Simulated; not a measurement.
# CaF6Cr, r2SCAN: a self-consistent calculation at fixed positions

Program: an electronic-structure code (development build), plane waves with its own PAW datasets. The cell is a known structure type with other elements put in, then strained and with its atoms displaced. It was generated, and needn't be a real material.

## Input

Lengths are in Å, energies in eV and positions fractional. Keys for the starting density, mixing and convergence are left out.

```yaml
crystal:
  lattice:
    - [3.40489, 2.044916, 2.17933]
    - [-3.370901, 2.034076, 2.136241]
    - [0.007608, -3.944076, 2.036757]
  atoms:
    - { symbol: Ca, position: [0.472214, 0.518789, 0.518185] }
    - { symbol: F, position: [0.250307, 0.881821, 0.278401] }
    - { symbol: F, position: [0.272089, 0.269985, 0.909848] }
    - { symbol: F, position: [0.876726, 0.285375, 0.287512] }
    - { symbol: F, position: [0.714516, 0.119961, 0.700671] }
    - { symbol: F, position: [0.117196, 0.725563, 0.676234] }
    - { symbol: F, position: [0.719319, 0.747144, 0.110559] }
    - { symbol: Cr, position: [0.996404, 0.974962, 0.969033] }
kpoints:
  mp_grid: { grid: [4, 4, 4], shift: [0.0, 0.0, 0.0] }
magnetization:
  spin_polarized: false
scf:
  occupations: { method: fermi_dirac }
  lower_state_search: "off"
hamiltonian:
  pseudopotentials: { kind: paw }
  xc: r2scan
total_charge: -2
basis:
  ecutwfc: 500
```

## Result

- Free energy: -10050.9080 eV per cell, -1256.3635 eV per atom (its zero depends on the PAW datasets)
- Energy extrapolated to zero smearing: -10050.7605 eV per cell
- Valence electrons: 68
- k-points at the start of the run: 36
- Spin: not polarised

Electrons near each atom are the smooth valence density's integral over a sphere (radii in Å: Ca 1.40, F 0.96, Cr 1.40). The spheres may overlap, only waves up to 11 Å⁻¹ are summed, and the values aren't ionic charges.

| Atom | Electrons |
|---|---|
| Ca 1 | 8.64 |
| F 2 | 6.90 |
| F 3 | 6.88 |
| F 4 | 6.83 |
| F 5 | 6.86 |
| F 6 | 6.92 |
| F 7 | 6.87 |
| Cr 8 | 16.06 |

Long-wave Fourier components of the smooth valence density, as its integral over the cell times exp(-iG·r), in electrons:

| h k l | d, Å | Re | Im |
|---|---|---|---|
| 1 0 0 | 4.392 | 9.99 | -0.93 |
| 0 1 0 | 4.337 | 10.0 | 2.69 |
| 0 0 1 | 4.265 | 6.79 | 1.63 |
| 1 0 -1 | 3.440 | 8.82 | 0.80 |
| 0 1 -1 | 3.432 | 10.5 | -1.49 |
| 1 -1 0 | 3.388 | 9.21 | -0.15 |
| 1 1 0 | 2.853 | 16.0 | 2.80 |
| 1 0 1 | 2.783 | 13.1 | 0.88 |
| 0 1 1 | 2.759 | 15.0 | 0.80 |
| 1 1 -1 | 2.749 | 10.1 | -1.80 |
| 1 -1 1 | 2.661 | 16.5 | 0.39 |
| 1 -1 -1 | 2.644 | 16.8 | -3.20 |
| 2 0 0 | 2.196 | -5.10 | -0.61 |
| 0 2 0 | 2.168 | -5.29 | 2.83 |

This state isn't known to be the ground state.
